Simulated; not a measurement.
# Sb2I6, PBE: a self-consistent calculation at fixed positions

Program: an electronic-structure code (development build), plane waves with its own PAW datasets. The cell matches entry 8104286 of the Crystallography Open Database, at 1.030 times its volume per atom.

## Input

Lengths are in Å, energies in eV and positions fractional. Keys for the starting density, mixing and convergence are left out.

```yaml
crystal:
  lattice:
    - [3.776906, 6.541793, 0.0]
    - [-3.776906, 6.541793, 0.0]
    - [0.0, -4.361195, 7.035416]
  atoms:
    - { symbol: Sb, position: [0.182, 0.182, 0.546] }
    - { symbol: Sb, position: [0.818, 0.818, 0.454] }
    - { symbol: I, position: [0.422, 0.0785, 0.2415] }
    - { symbol: I, position: [0.741, 0.422, 0.2415] }
    - { symbol: I, position: [0.0785, 0.741, 0.2415] }
    - { symbol: I, position: [0.578, 0.9215, 0.7585] }
    - { symbol: I, position: [0.259, 0.578, 0.7585] }
    - { symbol: I, position: [0.9215, 0.259, 0.7585] }
kpoints:
  mp_grid: { grid: [3, 3, 3], shift: [0.0, 0.0, 0.0] }
magnetization:
  spin_polarized: false
scf:
  occupations: { method: fermi_dirac }
  lower_state_search: "off"
hamiltonian:
  pseudopotentials: { kind: paw }
  xc: pbe
basis:
  ecutwfc: 420
```

## Result

- Free energy: -58049.1475 eV per cell, -7256.1434 eV per atom (its zero depends on the PAW datasets)
- Energy extrapolated to zero smearing: -58049.1474 eV per cell
- Valence electrons: 132
- k-points at the start of the run: 6
- Spin: not polarised

Electrons near each atom are the smooth valence density's integral over a sphere (radii in Å: Sb 1.40, I 1.40). The spheres may overlap, only waves up to 11 Å⁻¹ are summed, and the values aren't ionic charges.

| Atom | Electrons |
|---|---|
| Sb 1 | 12.82 |
| Sb 2 | 12.82 |
| I 3 | 15.04 |
| I 4 | 15.04 |
| I 5 | 15.04 |
| I 6 | 15.04 |
| I 7 | 15.04 |
| I 8 | 15.04 |

Long-wave Fourier components of the smooth valence density, as its integral over the cell times exp(-iG·r), in electrons:

| h k l | d, Å | Re | Im |
|---|---|---|---|
| 0 0 1 | 7.035 | -20.4 | 0.00 |
| 0 1 0 | 6.248 | 8.83 | 0.00 |
| 1 1 -1 | 6.248 | 8.83 | 0.00 |
| 1 0 0 | 6.248 | 8.83 | 0.00 |
| 0 1 -1 | 5.560 | -17.7 | 0.00 |
| 1 0 -1 | 5.560 | -17.7 | 0.00 |
| 1 1 0 | 5.560 | -17.7 | 0.00 |
| 0 1 1 | 4.107 | -1.61 | 0.00 |
| 1 1 -2 | 4.107 | -1.61 | 0.00 |
| 1 0 1 | 4.107 | -1.61 | 0.00 |
| 1 2 -1 | 3.777 | -15.2 | 0.00 |
| 1 -1 0 | 3.777 | -15.2 | 0.00 |
| 2 1 -1 | 3.777 | -15.2 | 0.00 |
| 1 1 1 | 3.547 | 17.7 | 0.00 |

This state isn't known to be the ground state.
